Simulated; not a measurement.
# PbRb2Cl6, r2SCAN: a self-consistent calculation at fixed positions

Program: an electronic-structure code (development build), plane waves with its own PAW datasets. The cell is strained, with displaced atoms. It was generated, and needn't be a real material.

## Input

Lengths are in Å, energies in eV and positions fractional. Keys for the starting density, mixing and convergence are left out.

```yaml
crystal:
  lattice:
    - [0.007382, 5.255498, 5.249153]
    - [5.252477, 0.005782, 5.250753]
    - [5.241692, 5.246313, 0.016567]
  atoms:
    - { symbol: Pb, position: [0.998183, 0.022912, 0.999877] }
    - { symbol: Rb, position: [0.245805, 0.235594, 0.257269] }
    - { symbol: Rb, position: [0.764909, 0.733737, 0.746891] }
    - { symbol: Cl, position: [0.741659, 0.226344, 0.270782] }
    - { symbol: Cl, position: [0.243866, 0.768537, 0.251462] }
    - { symbol: Cl, position: [0.229604, 0.764296, 0.785711] }
    - { symbol: Cl, position: [0.757363, 0.254633, 0.737238] }
    - { symbol: Cl, position: [0.27973, 0.211324, 0.731805] }
    - { symbol: Cl, position: [0.749498, 0.75836, 0.231876] }
kpoints:
  mp_grid: { grid: [3, 3, 3], shift: [0.5, 0.5, 0.5] }
magnetization:
  spin_polarized: false
scf:
  occupations: { method: fermi_dirac, width: 0.0306 }
  lower_state_search: "off"
hamiltonian:
  pseudopotentials: { kind: paw }
  xc: r2scan
basis:
  ecutwfc: 500
```

## Result

- Free energy: -24991.6499 eV per cell, -2776.8500 eV per atom (its zero depends on the PAW datasets)
- Energy extrapolated to zero smearing: -24991.6499 eV per cell
- Valence electrons: 74
- k-points at the start of the run: 14
- Spin: not polarised

Electrons near each atom are the smooth valence density's integral over a sphere (radii in Å: Pb 1.40, Rb 1.40, Cl 1.28). The spheres may overlap, only waves up to 11 Å⁻¹ are summed, and the values aren't ionic charges.

| Atom | Electrons |
|---|---|
| Pb 1 | 11.90 |
| Rb 2 | 7.43 |
| Rb 3 | 7.43 |
| Cl 4 | 6.18 |
| Cl 5 | 6.18 |
| Cl 6 | 6.21 |
| Cl 7 | 6.16 |
| Cl 8 | 6.20 |
| Cl 9 | 6.16 |

Long-wave Fourier components of the smooth valence density, as the integral over the cell of the density times exp(-iG·r), in electrons:

| h k l | d, Å | Re | Im |
|---|---|---|---|
| 1 1 1 | 6.067 | 12.7 | -1.38 |
| 0 1 0 | 6.058 | 15.0 | -1.34 |
| 1 0 0 | 6.056 | 12.1 | 0.25 |
| 0 0 1 | 6.042 | 11.0 | -0.13 |
| 1 0 1 | 5.248 | 8.74 | -0.34 |
| 0 1 1 | 5.243 | 8.77 | 0.90 |
| 1 1 0 | 5.242 | 8.67 | -1.83 |
| 2 1 1 | 3.714 | 10.0 | -0.44 |
| 1 2 1 | 3.713 | 10.4 | -3.54 |
| 1 -1 0 | 3.711 | 9.80 | -2.74 |
| 1 1 2 | 3.708 | 10.3 | 3.39 |
| 0 1 -1 | 3.703 | 9.96 | 2.83 |
| 1 0 -1 | 3.701 | 10.6 | -0.99 |
| 2 1 2 | 3.167 | 9.25 | -1.10 |

This state isn't known to be the ground state.
